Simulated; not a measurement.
# Pd2SmAl3, PBE: a self-consistent calculation at fixed positions

Program: an electronic-structure code (development build), plane waves with its own PAW datasets. The cell is strained, with displaced atoms. It was generated, and needn't be a real material.

## Input

Lengths are in Å, energies in eV and positions fractional. Keys for the starting density, mixing and convergence are left out.

```yaml
crystal:
  lattice:
    - [2.741839, 4.766321, 0.067162]
    - [-2.764782, 4.779567, 0.019205]
    - [0.037207, 0.038686, 4.237925]
  atoms:
    - { symbol: Pd, position: [0.314374, 0.332475, 0.034707] }
    - { symbol: Pd, position: [0.620216, 0.682775, 0.964207] }
    - { symbol: Sm, position: [0.015178, 0.971544, 0.951756] }
    - { symbol: Al, position: [0.518048, 0.499464, 0.499894] }
    - { symbol: Al, position: [0.515202, 0.993255, 0.451439] }
    - { symbol: Al, position: [0.035465, 0.44713, 0.533306] }
kpoints:
  mp_grid: { grid: [4, 4, 4], shift: [0.0, 0.0, 0.5] }
magnetization:
  spin_polarized: false
scf:
  occupations: { method: fermi_dirac }
  lower_state_search: "off"
hamiltonian:
  pseudopotentials: { kind: paw }
  xc: pbe
basis:
  ecutwfc: 420
```

## Result

- Free energy: -23802.4204 eV per cell, -3967.0701 eV per atom (its zero depends on the PAW datasets)
- Energy extrapolated to zero smearing: -23801.9984 eV per cell
- Valence electrons: 61
- k-points at the start of the run: 32
- Spin: not polarised

Electrons near each atom are the smooth valence density's integral over a sphere (radii in Å: Pd 1.40, Sm 1.40, Al 1.40). The spheres may overlap, only waves up to 11 Å⁻¹ are summed, and the values aren't ionic charges.

| Atom | Electrons |
|---|---|
| Pd 1 | 17.48 |
| Pd 2 | 17.46 |
| Sm 3 | 13.67 |
| Al 4 | 2.27 |
| Al 5 | 2.31 |
| Al 6 | 2.27 |

Long-wave Fourier components of the smooth valence density, as its integral over the cell times exp(-iG·r), in electrons:

| h k l | d, Å | Re | Im |
|---|---|---|---|
| 0 1 0 | 4.780 | -3.20 | 2.33 |
| 1 1 0 | 4.772 | -3.52 | -1.50 |
| 1 0 0 | 4.759 | -6.42 | -4.70 |
| 0 0 1 | 4.237 | 34.9 | 3.36 |
| 1 0 1 | 3.203 | -8.06 | -1.52 |
| 1 1 1 | 3.197 | 2.75 | 2.61 |
| 0 1 -1 | 3.180 | 3.67 | -0.29 |
| 0 1 1 | 3.161 | -6.81 | 4.79 |
| 1 1 -1 | 3.140 | -6.30 | -4.37 |
| 1 0 -1 | 3.127 | -0.07 | -5.63 |
| 1 2 0 | 2.761 | 28.8 | 4.63 |
| 1 -1 0 | 2.753 | 28.0 | 3.46 |
| 2 1 0 | 2.749 | 27.6 | 7.66 |
| 0 2 0 | 2.390 | -4.58 | 3.40 |

This state isn't known to be the ground state.
